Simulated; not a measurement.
# As4Sn2Zn2, a composed functional: a self-consistent calculation at fixed positions

Program: an electronic-structure code (development build), plane waves with its own PAW datasets. The cell is a known structure type with other elements put in, at an estimated volume. It was generated, and needn't be a real material.

## Input

Lengths are in Å, energies in eV and positions fractional. Keys for the starting density, mixing and convergence are left out.

```yaml
crystal:
  lattice:
    - [0.0, 5.903866, 0.0]
    - [5.903866, 0.0, 0.0]
    - [2.951933, 2.951933, -5.804948]
  atoms:
    - { symbol: As, position: [0.375, 0.389, 0.75] }
    - { symbol: As, position: [0.611, 0.125, 0.25] }
    - { symbol: As, position: [0.875, 0.861, 0.75] }
    - { symbol: As, position: [0.139, 0.625, 0.25] }
    - { symbol: Sn, position: [0.5, 0.5, 0.0] }
    - { symbol: Sn, position: [0.25, 0.75, 0.5] }
    - { symbol: Zn, position: [0.0, 0.0, 0.0] }
    - { symbol: Zn, position: [0.75, 0.25, 0.5] }
kpoints:
  mp_grid: { grid: [2, 2, 2], shift: [0, 0, 0] }
magnetization:
  spin_polarized: false
scf:
  occupations: { method: fermi_dirac, width: 0.0184 }
hamiltonian:
  pseudopotentials: { kind: paw }
  xc:
    exchange: hjs_pbesol
    correlation: pbesol
    exx: { coeff: 0.152, omega: 0.18 }
basis:
  ecutwfc: 420
```

## Result

The hybrid ran on the mesh above. Its free energy and density were then corrected to a 4×4×3 mesh, by adding the change that a PBEsol run showed between the two meshes.

- Free energy: -37789.3765 eV per cell, -4723.6721 eV per atom (its zero depends on the PAW datasets)
- Valence electrons: 112
- k-points at the start of the run: 4
- Spin: not polarised

Electrons near each atom are the smooth valence density's integral over a sphere (radii in Å: As 1.40, Sn 1.40, Zn 1.40). The spheres may overlap, only waves up to 11 Å⁻¹ are summed, and the values aren't ionic charges.

| Atom | Electrons |
|---|---|
| As 1 | 14.25 |
| As 2 | 14.25 |
| As 3 | 14.25 |
| As 4 | 14.25 |
| Sn 5 | 12.50 |
| Sn 6 | 12.50 |
| Zn 7 | 11.15 |
| Zn 8 | 11.15 |

Long-wave Fourier components of the smooth valence density, as its integral over the cell times exp(-iG·r), in electrons:

| h k l | d, Å | Re | Im |
|---|---|---|---|
| 0 1 0 | 5.263 | -2.45 | 2.45 |
| 0 1 1 | 5.263 | -2.45 | -2.45 |
| 1 0 0 | 5.263 | -2.45 | -2.45 |
| 1 0 1 | 5.263 | -2.45 | 2.45 |
| 1 1 0 | 3.389 | 35.8 | 43.3 |
| 1 1 2 | 3.389 | 35.8 | -43.3 |
| 1 -1 1 | 3.389 | 35.8 | 43.3 |
| 1 -1 -1 | 3.389 | 35.8 | -43.3 |
| 0 1 2 | 3.237 | 1.49 | -1.49 |
| 0 1 -1 | 3.237 | 1.49 | 1.49 |
| 1 0 2 | 3.237 | 1.49 | 1.49 |
| 1 0 -1 | 3.237 | 1.49 | -1.49 |
| 0 2 1 | 2.952 | -6.79 | 0.00 |
| 2 0 1 | 2.952 | -6.79 | 0.00 |

This state isn't known to be the ground state.
